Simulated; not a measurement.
# Hg2Cl8PdRb2, a composed functional: a self-consistent calculation at fixed positions

Program: an electronic-structure code (development build), plane waves with its own PAW datasets. The cell is strained, with displaced atoms. It was generated, and needn't be a real material.

## Input

Lengths are in Å, energies in eV and positions fractional. Keys for the starting density, mixing and convergence are left out.

```yaml
crystal:
  lattice:
    - [5.72114, 3.382406, 0.010392]
    - [5.67583, -3.306334, 0.020484]
    - [3.317072, 0.035987, -9.08737]
  atoms:
    - { symbol: Hg, position: [0.133945, 0.127044, 0.595688] }
    - { symbol: Hg, position: [0.874291, 0.862037, 0.401611] }
    - { symbol: Cl, position: [0.906257, 0.939857, 0.694363] }
    - { symbol: Cl, position: [0.079387, 0.092847, 0.302246] }
    - { symbol: Cl, position: [0.898985, 0.37207, 0.864863] }
    - { symbol: Cl, position: [0.62399, 0.122748, 0.134361] }
    - { symbol: Cl, position: [0.105791, 0.637775, 0.132709] }
    - { symbol: Cl, position: [0.37334, 0.909847, 0.858556] }
    - { symbol: Pd, position: [0.000162, 0.000917, 0.002065] }
    - { symbol: Rb, position: [0.365205, 0.377309, 0.832456] }
    - { symbol: Rb, position: [0.628748, 0.625357, 0.15651] }
    - { symbol: Cl, position: [0.34149, 0.355347, 0.49151] }
    - { symbol: Cl, position: [0.669535, 0.650408, 0.491552] }
kpoints:
  mp_grid: { grid: [3, 3, 2], shift: [0.0, 0.5, 0.0] }
magnetization:
  spin_polarized: false
scf:
  occupations: { method: gaussian, width: 0.0901 }
  lower_state_search: "off"
hamiltonian:
  pseudopotentials: { kind: paw }
  xc:
    exchange: { pbe: { weight: 1.0, kappa: 0.763, mu: 0.1407 } }
    correlation: lda
basis:
  ecutwfc: 420
```

## Result

- Free energy: -49692.3389 eV per cell, -3822.4876 eV per atom (its zero depends on the PAW datasets)
- Energy extrapolated to zero smearing: -49692.3389 eV per cell
- Valence electrons: 132
- k-points at the start of the run: 10
- Spin: not polarised

Electrons near each atom are the smooth valence density's integral over a sphere (radii in Å: Hg 1.40, Cl 1.28, Pd 1.40, Rb 1.40). The spheres may overlap, only waves up to 11 Å⁻¹ are summed, and the values aren't ionic charges.

| Atom | Electrons |
|---|---|
| Hg 1 | 18.63 |
| Hg 2 | 18.64 |
| Cl 3 | 6.30 |
| Cl 4 | 6.23 |
| Cl 5 | 6.30 |
| Cl 6 | 6.27 |
| Cl 7 | 6.33 |
| Cl 8 | 6.27 |
| Pd 9 | 17.53 |
| Rb 10 | 7.48 |
| Rb 11 | 7.47 |
| Cl 12 | 6.23 |
| Cl 13 | 6.30 |

Long-wave Fourier components of the smooth valence density, as its integral over the cell times exp(-iG·r), in electrons:

| h k l | d, Å | Re | Im |
|---|---|---|---|
| 0 0 1 | 9.096 | -5.45 | -0.68 |
| 1 0 0 | 5.704 | 34.9 | -0.35 |
| 0 1 0 | 5.644 | 33.4 | -0.87 |
| 1 1 1 | 5.509 | 34.2 | -0.84 |
| 1 1 0 | 5.358 | 11.6 | -0.09 |
| 1 0 1 | 5.289 | 13.1 | -0.28 |
| 0 1 1 | 5.228 | 14.2 | 0.53 |
| 0 0 2 | 4.548 | 19.5 | 0.29 |
| 1 0 -1 | 4.476 | -21.2 | 0.94 |
| 0 1 -1 | 4.456 | -20.7 | -1.60 |
| 1 1 2 | 4.255 | -8.16 | -3.07 |
| 1 1 -1 | 4.053 | 2.01 | 0.40 |
| 1 0 2 | 3.925 | 4.10 | 0.53 |
| 0 1 2 | 3.893 | 1.73 | -0.42 |

This state isn't known to be the ground state.
